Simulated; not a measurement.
# Te3In3Mg3, r2SCAN: a self-consistent calculation at fixed positions

Program: an electronic-structure code (development build), plane waves with its own PAW datasets. The cell is a known structure type with other elements put in, at an estimated volume. It was generated, and needn't be a real material.

## Input

Lengths are in Å, energies in eV and positions fractional. Keys for the starting density, mixing and convergence are left out.

```yaml
crystal:
  lattice:
    - [3.919314, 6.788449, 0.0]
    - [-3.919314, 6.788449, 0.0]
    - [0.0, 0.0, 4.842384]
  atoms:
    - { symbol: Te, position: [0.56823, 0.43177, 0.0] }
    - { symbol: Te, position: [0.43177, 0.0, 0.0] }
    - { symbol: Te, position: [0.0, 0.56823, 0.0] }
    - { symbol: In, position: [0.0, 0.0, 0.0] }
    - { symbol: Mg, position: [0.2428, 0.7572, 0.5] }
    - { symbol: Mg, position: [0.7572, 0.0, 0.5] }
    - { symbol: Mg, position: [0.0, 0.2428, 0.5] }
    - { symbol: In, position: [0.3333, 0.3334, 0.5] }
    - { symbol: In, position: [0.6667, 0.6666, 0.5] }
kpoints:
  mp_grid: { grid: [3, 3, 4], shift: [0.0, 0.0, 0.5] }
magnetization:
  spin_polarized: false
scf:
  occupations: { method: gaussian, width: 0.0345 }
  lower_state_search: "off"
hamiltonian:
  pseudopotentials: { kind: paw }
  xc: r2scan
basis:
  ecutwfc: 500
```

## Result

- Free energy: -43599.4973 eV per cell, -4844.3886 eV per atom (its zero depends on the PAW datasets)
- Energy extrapolated to zero smearing: -43599.4951 eV per cell
- Valence electrons: 117
- k-points at the start of the run: 8
- Spin: not polarised

Electrons near each atom are the smooth valence density's integral over a sphere (radii in Å: Te 1.40, In 1.40, Mg 1.40). The spheres may overlap, only waves up to 11 Å⁻¹ are summed, and the values aren't ionic charges.

| Atom | Electrons |
|---|---|
| Te 1 | 14.00 |
| Te 2 | 14.00 |
| Te 3 | 14.00 |
| In 4 | 11.44 |
| Mg 5 | 8.70 |
| Mg 6 | 8.70 |
| Mg 7 | 8.70 |
| In 8 | 11.35 |
| In 9 | 11.35 |

Long-wave Fourier components of the smooth valence density, as its integral over the cell times exp(-iG·r), in electrons:

| h k l | d, Å | Re | Im |
|---|---|---|---|
| 0 1 0 | 6.788 | -1.80 | 0.00 |
| 1 0 0 | 6.788 | -1.79 | 0.00 |
| 1 1 0 | 6.788 | -1.79 | 0.00 |
| 0 0 1 | 4.842 | 3.04 | 0.00 |
| 0 1 1 | 3.942 | 0.44 | 0.00 |
| 0 1 -1 | 3.942 | 0.44 | 0.00 |
| 1 0 1 | 3.942 | 0.43 | 0.00 |
| 1 0 -1 | 3.942 | 0.43 | 0.00 |
| 1 1 1 | 3.942 | 0.43 | 0.00 |
| 1 1 -1 | 3.942 | 0.43 | 0.00 |
| 1 -1 0 | 3.919 | 7.27 | -3.36 |
| 1 2 0 | 3.919 | 7.27 | -3.36 |
| 2 1 0 | 3.919 | 7.27 | 3.36 |
| 0 2 0 | 3.394 | 16.8 | 0.00 |

This state isn't known to be the ground state.
